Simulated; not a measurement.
# Ge4Ca2Be4, PBE: a self-consistent calculation at fixed positions

Program: an electronic-structure code (development build), plane waves with its own PAW datasets. The cell matches entry 7222659 of the Crystallography Open Database, at 1.034 times its volume per atom.

## Input

Lengths are in Å, energies in eV and positions fractional. Keys for the starting density, mixing and convergence are left out.

```yaml
crystal:
  lattice:
    - [4.065492, 0.0, 0.0]
    - [0.0, 4.065492, 0.0]
    - [0.0, 0.0, 10.032259]
  atoms:
    - { symbol: Ge, position: [0.25, 0.25, 0.368] }
    - { symbol: Ge, position: [0.75, 0.75, 0.632] }
    - { symbol: Ca, position: [0.25, 0.25, 0.749] }
    - { symbol: Ca, position: [0.75, 0.75, 0.251] }
    - { symbol: Be, position: [0.25, 0.25, 0.108] }
    - { symbol: Be, position: [0.75, 0.75, 0.892] }
    - { symbol: Ge, position: [0.75, 0.25, 0.0] }
    - { symbol: Ge, position: [0.25, 0.75, 0.0] }
    - { symbol: Be, position: [0.75, 0.25, 0.5] }
    - { symbol: Be, position: [0.25, 0.75, 0.5] }
kpoints:
  mp_grid: { grid: [5, 5, 2], shift: [0.5, 0.5, 0.5] }
magnetization:
  spin_polarized: false
scf:
  occupations: { method: fermi_dirac }
  lower_state_search: "off"
hamiltonian:
  pseudopotentials: { kind: paw }
  xc: pbe
basis:
  ecutwfc: 420
```

## Result

- Free energy: -21186.7682 eV per cell, -2118.6768 eV per atom (its zero depends on the PAW datasets)
- Energy extrapolated to zero smearing: -21186.7292 eV per cell
- Valence electrons: 84
- k-points at the start of the run: 6
- Spin: not polarised

Electrons near each atom are the smooth valence density's integral over a sphere (radii in Å: Ge 1.40, Ca 1.40, Be 1.31). The spheres may overlap, only waves up to 11 Å⁻¹ are summed, and the values aren't ionic charges.

| Atom | Electrons |
|---|---|
| Ge 1 | 13.09 |
| Ge 2 | 13.09 |
| Ca 3 | 8.53 |
| Ca 4 | 8.53 |
| Be 5 | 2.06 |
| Be 6 | 2.06 |
| Ge 7 | 13.21 |
| Ge 8 | 13.21 |
| Be 9 | 1.80 |
| Be 10 | 1.80 |

Long-wave Fourier components of the smooth valence density, as its integral over the cell times exp(-iG·r), in electrons:

| h k l | d, Å | Re | Im |
|---|---|---|---|
| 0 0 1 | 10.032 | 7.80 | 0.00 |
| 0 0 2 | 5.016 | 9.49 | 0.00 |
| 0 1 1 | 3.768 | -4.07 | 0.00 |
| 0 1 -1 | 3.768 | 4.07 | 0.00 |
| 1 0 1 | 3.768 | -4.07 | 0.00 |
| 1 0 -1 | 3.768 | 4.07 | 0.00 |
| 0 0 3 | 3.344 | 35.0 | 0.00 |
| 0 1 2 | 3.158 | 18.4 | 0.00 |
| 0 1 -2 | 3.158 | -18.4 | 0.00 |
| 1 0 2 | 3.158 | 18.4 | 0.00 |
| 1 0 -2 | 3.158 | -18.4 | 0.00 |
| 1 1 0 | 2.875 | -10.7 | 0.00 |
| 1 -1 0 | 2.875 | 10.7 | 0.00 |
| 1 1 1 | 2.764 | 29.5 | 0.00 |

This state isn't known to be the ground state.
